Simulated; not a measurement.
# Lu2Sr2Cu2S5Se, PBE with spin-orbit coupling: a self-consistent calculation at fixed positions

Program: an electronic-structure code (development build), plane waves with its own PAW datasets. The cell is a crystal's, with a point defect. It was generated, and needn't be a real material.

## Input

Lengths are in Å, energies in eV and positions fractional. Keys for the starting density, mixing and convergence are left out.

```yaml
crystal:
  lattice:
    - [3.987928, 0.206612, -0.111639]
    - [1.651893, -6.493491, -0.226016]
    - [0.286035, -0.263384, -10.308089]
  atoms:
    - { symbol: Lu, position: [0.985759, 0.999773, 0.00224] }
    - { symbol: Lu, position: [0.982784, 0.991673, 0.498376] }
    - { symbol: Sr, position: [0.760958, 0.510776, 0.747095] }
    - { symbol: Sr, position: [0.23461, 0.498854, 0.252001] }
    - { symbol: Cu, position: [0.482574, 0.062797, 0.760554] }
    - { symbol: Cu, position: [0.508079, 0.947098, 0.255848] }
    - { symbol: S, position: [0.380159, 0.270978, 0.935558] }
    - { symbol: S, position: [0.597969, 0.754571, 0.435719] }
    - { symbol: Se, position: [0.633509, 0.726011, 0.06695] }
    - { symbol: S, position: [0.344092, 0.25355, 0.55141] }
    - { symbol: S, position: [0.084494, 0.844367, 0.754962] }
    - { symbol: S, position: [0.934244, 0.146211, 0.253502] }
kpoints:
  mp_grid: { grid: [5, 3, 2], shift: [0.5, 0.0, 0.5] }
magnetization:
  noncollinear: true
  spin_orbit: true
scf:
  occupations: { method: gaussian, width: 0.2718 }
hamiltonian:
  pseudopotentials: { kind: paw_fr }
  xc: pbe
basis:
  ecutwfc: 420
```

## Result

- Free energy: -59838.1028 eV per cell, -4986.5086 eV per atom (its zero depends on the PAW datasets)
- Energy extrapolated to zero smearing: -59838.1028 eV per cell
- Valence electrons: 154
- k-points at the start of the run: 15
- Spin: spinor wavefunctions, with every site's spin moment under 0.01 μB

Electrons near each atom are the smooth valence density's integral over a sphere (radii in Å: Lu 1.40, Sr 1.40, Cu 1.40, S 1.32, Se 1.40). The spheres may overlap, only waves up to 11 Å⁻¹ are summed, and the values aren't ionic charges.

| Atom | Electrons |
|---|---|
| Lu 1 | 22.88 |
| Lu 2 | 22.92 |
| Sr 3 | 7.99 |
| Sr 4 | 8.01 |
| Cu 5 | 18.57 |
| Cu 6 | 18.79 |
| S 7 | 5.39 |
| S 8 | 5.50 |
| Se 9 | 15.23 |
| S 10 | 5.38 |
| S 11 | 5.43 |
| S 12 | 5.47 |

Long-wave Fourier components of the smooth valence density, as its integral over the cell times exp(-iG·r), in electrons:

| h k l | d, Å | Re | Im |
|---|---|---|---|
| 0 0 1 | 10.284 | 9.02 | -5.12 |
| 0 1 0 | 6.563 | 65.4 | 10.2 |
| 0 1 1 | 5.678 | 13.2 | 6.41 |
| 0 1 -1 | 5.397 | -16.8 | 7.61 |
| 0 0 2 | 5.142 | 4.46 | -2.67 |
| 0 1 2 | 4.162 | 23.3 | 11.3 |
| 0 1 -2 | 3.942 | 7.81 | 2.34 |
| 1 0 0 | 3.913 | -1.95 | 8.35 |
| 1 0 1 | 3.710 | -4.78 | 8.59 |
| 1 1 0 | 3.691 | -2.61 | -2.74 |
| 1 0 -1 | 3.607 | -6.69 | 4.27 |
| 1 1 1 | 3.555 | -12.1 | -4.24 |
| 0 0 3 | 3.428 | 0.67 | -9.74 |
| 1 1 -1 | 3.398 | 2.94 | -7.71 |

This state isn't known to be the ground state.
